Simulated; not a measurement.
# Cr4Cu2C4, r2SCAN: a self-consistent calculation at fixed positions

Program: an electronic-structure code (development build), plane waves with its own PAW datasets. The cell is a known structure type with other elements put in, at an estimated volume. It was generated, and needn't be a real material.

## Input

Lengths are in Å, energies in eV and positions fractional. Keys for the starting density, mixing and convergence are left out.

```yaml
crystal:
  lattice:
    - [2.880385, 0.0, 0.0]
    - [1.440192, -4.684914, 0.0]
    - [0.0, 0.0, -7.063704]
  symmetry: { detect: false, time_reversal: true }
  atoms:
    - { symbol: Cr, position: [0.142, 0.716, 0.931], spin: 3.0 }
    - { symbol: Cr, position: [0.858, 0.284, 0.431], spin: 3.0 }
    - { symbol: Cr, position: [0.858, 0.284, 0.069], spin: 3.0 }
    - { symbol: Cr, position: [0.142, 0.716, 0.569], spin: 3.0 }
    - { symbol: Cu, position: [0.406, 0.188, 0.75], spin: -1.0 }
    - { symbol: Cu, position: [0.594, 0.812, 0.25], spin: -1.0 }
    - { symbol: C, position: [0.755, 0.49, 0.75] }
    - { symbol: C, position: [0.245, 0.51, 0.25] }
    - { symbol: C, position: [0.5, 0.0, 0.0] }
    - { symbol: C, position: [0.5, 0.0, 0.5] }
kpoints:
  mp_grid: { grid: [6, 4, 3], shift: [0.0, 0.0, 0.0] }
magnetization:
  spin_polarized: true
scf:
  occupations: { method: gaussian, width: 0.2899 }
hamiltonian:
  pseudopotentials: { kind: paw }
  xc: r2scan
basis:
  ecutwfc: 500
```

## Result

- Free energy: -27795.8101 eV per cell, -2779.5810 eV per atom (its zero depends on the PAW datasets)
- Energy extrapolated to zero smearing: -27795.6793 eV per cell
- Valence electrons: 110
- k-points at the start of the run: 38
- Spin: collinear
- Total spin moment of the cell: about 0.0 μB

Electrons near each atom are the smooth valence density's integral over a sphere (radii in Å: Cr 1.40, Cu 1.40, C 1.06). The spheres may overlap, only waves up to 11 Å⁻¹ are summed, and the values aren't ionic charges. The spin moments are the program's own, from other spheres that don't overlap.

| Atom | Electrons | Spin moment, μB |
|---|---|---|
| Cr 1 | 13.92 | 1.61 |
| Cr 2 | 13.92 | -1.61 |
| Cr 3 | 13.92 | -1.61 |
| Cr 4 | 13.92 | 1.61 |
| Cu 5 | 19.45 | 0.01 |
| Cu 6 | 19.45 | -0.01 |
| C 7 | 3.80 | -0.10 |
| C 8 | 3.80 | 0.10 |
| C 9 | 4.06 | 0.00 |
| C 10 | 4.06 | 0.00 |

Long-wave Fourier components of the smooth valence density, as its integral over the cell times exp(-iG·r), in electrons:

| h k l | d, Å | Re | Im |
|---|---|---|---|
| 0 1 0 | 4.685 | 2.97 | 0.00 |
| 0 1 1 | 3.904 | 12.2 | 0.00 |
| 0 1 -1 | 3.904 | -12.2 | 0.00 |
| 0 0 2 | 3.532 | -4.26 | 0.00 |
| 0 1 2 | 2.820 | -6.78 | 0.00 |
| 0 1 -2 | 2.820 | -6.78 | 0.00 |
| 1 0 0 | 2.753 | -5.21 | 0.00 |
| 1 1 0 | 2.753 | -5.21 | 0.00 |
| 1 0 1 | 2.565 | 22.0 | 0.00 |
| 1 0 -1 | 2.565 | -22.0 | 0.00 |
| 1 1 1 | 2.565 | -22.0 | 0.00 |
| 1 1 -1 | 2.565 | 22.0 | 0.00 |
| 0 2 0 | 2.342 | -39.6 | 0.00 |
| 0 2 1 | 2.223 | 22.0 | 0.00 |

This state isn't known to be the ground state.
